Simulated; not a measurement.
# Na2O8V2Ca2, PBE +U: a self-consistent calculation at fixed positions

Program: an electronic-structure code (development build), plane waves with its own PAW datasets. The cell is strained, with displaced atoms. It was generated, and needn't be a real material.

## Input

Lengths are in Å, energies in eV and positions fractional. Keys for the starting density, mixing and convergence are left out.

```yaml
crystal:
  lattice:
    - [2.99059422, 4.72913238, 0.01203113]
    - [2.9388543, -4.69637215, -0.01799887]
    - [0.00725498, -0.02311547, -7.18768198]
  atoms:
    - { symbol: Na, position: [0.51553808, 0.50656566, 0.00943668], spin: 0.88 }
    - { symbol: Na, position: [0.49428534, 0.50345874, 0.48728796], spin: 0.88 }
    - { symbol: O, position: [0.25965301, 0.75639905, 0.43609722], spin: 0.88 }
    - { symbol: O, position: [0.75218874, 0.24704237, 0.94166523], spin: 0.88 }
    - { symbol: O, position: [0.75606749, 0.23835104, 0.5514879], spin: 0.88 }
    - { symbol: O, position: [0.2619717, 0.75889047, 0.05499001], spin: 0.88 }
    - { symbol: O, position: [0.71925836, 0.82165273, 0.74516048], spin: 0.88 }
    - { symbol: O, position: [0.28725334, 0.19346774, 0.25144259], spin: 0.88 }
    - { symbol: O, position: [0.80754239, 0.69374928, 0.25213669], spin: 0.88 }
    - { symbol: O, position: [0.19568433, 0.29334395, 0.74969538], spin: 0.88 }
    - { symbol: V, position: [0.84735858, 0.15805975, 0.76189952], spin: 0.88 }
    - { symbol: V, position: [0.16197164, 0.83897002, 0.25390472], spin: 0.88 }
    - { symbol: Ca, position: [0.16887568, 0.8115265, 0.74718651], spin: 0.88 }
    - { symbol: Ca, position: [0.80918927, 0.15255048, 0.24216718], spin: 0.88 }
kpoints:
  mp_grid: { grid: [4, 4, 3], shift: [0.0, 0.5, 0.5] }
magnetization:
  spin_polarized: true
scf:
  occupations: { method: fermi_dirac, width: 0.0139 }
  lower_state_search: "off"
hamiltonian:
  pseudopotentials: { kind: paw }
  xc: pbe
  hubbard:
    projectors: all-electron-ortho-atomic
    sites: [{ species: V, l: d, u_eff: 2.46 }]
total_charge: 1
basis:
  ecutwfc: 420
```

## Result

- Free energy: -16984.2328 eV per cell, -1213.1595 eV per atom (its zero depends on the PAW datasets)
- Valence electrons: 111
- Spin: collinear
- Total spin moment of the cell: about 1.0 μB

Electrons near each atom are the smooth valence density's integral over a sphere (radii in Å: Na 1.40, O 0.95, V 1.40, Ca 1.40). The spheres may overlap, only waves up to 11 Å⁻¹ are summed, and the values aren't ionic charges. The spin moments are the program's own, from other spheres that don't overlap.

| Atom | Electrons | Spin moment, μB |
|---|---|---|
| Na 1 | 8.36 | 0.00 |
| Na 2 | 8.37 | 0.00 |
| O 3 | 5.86 | 0.04 |
| O 4 | 5.87 | 0.02 |
| O 5 | 5.65 | 0.20 |
| O 6 | 5.72 | 0.07 |
| O 7 | 5.68 | 0.10 |
| O 8 | 5.62 | 0.15 |
| O 9 | 5.63 | 0.11 |
| O 10 | 5.61 | 0.18 |
| V 11 | 15.42 | -0.04 |
| V 12 | 15.22 | -0.03 |
| Ca 13 | 8.35 | 0.00 |
| Ca 14 | 8.38 | 0.00 |

Long-wave Fourier components of the smooth valence density, as its integral over the cell times exp(-iG·r), in electrons:

| h k l | d, Å | Re | Im |
|---|---|---|---|
| 0 0 1 | 7.188 | 0.59 | -1.53 |
| 1 0 0 | 5.044 | 3.47 | 0.64 |
| 0 1 0 | 4.994 | 4.89 | 1.07 |
| 1 -1 0 | 4.713 | -5.90 | 1.51 |
| 1 0 -1 | 4.132 | 11.7 | -0.99 |
| 1 0 1 | 4.125 | -11.3 | 4.64 |
| 0 1 1 | 4.111 | 12.2 | -0.36 |
| 0 1 -1 | 4.091 | -11.9 | -1.65 |
| 1 -1 -1 | 3.953 | 18.5 | 0.38 |
| 1 -1 1 | 3.929 | -19.7 | -0.39 |
| 0 0 2 | 3.594 | -21.5 | 1.88 |
| 1 1 0 | 2.965 | 40.7 | 0.34 |
| 1 0 -2 | 2.929 | -28.1 | 0.41 |
| 1 0 2 | 2.925 | -27.9 | 1.06 |

This state isn't known to be the ground state.
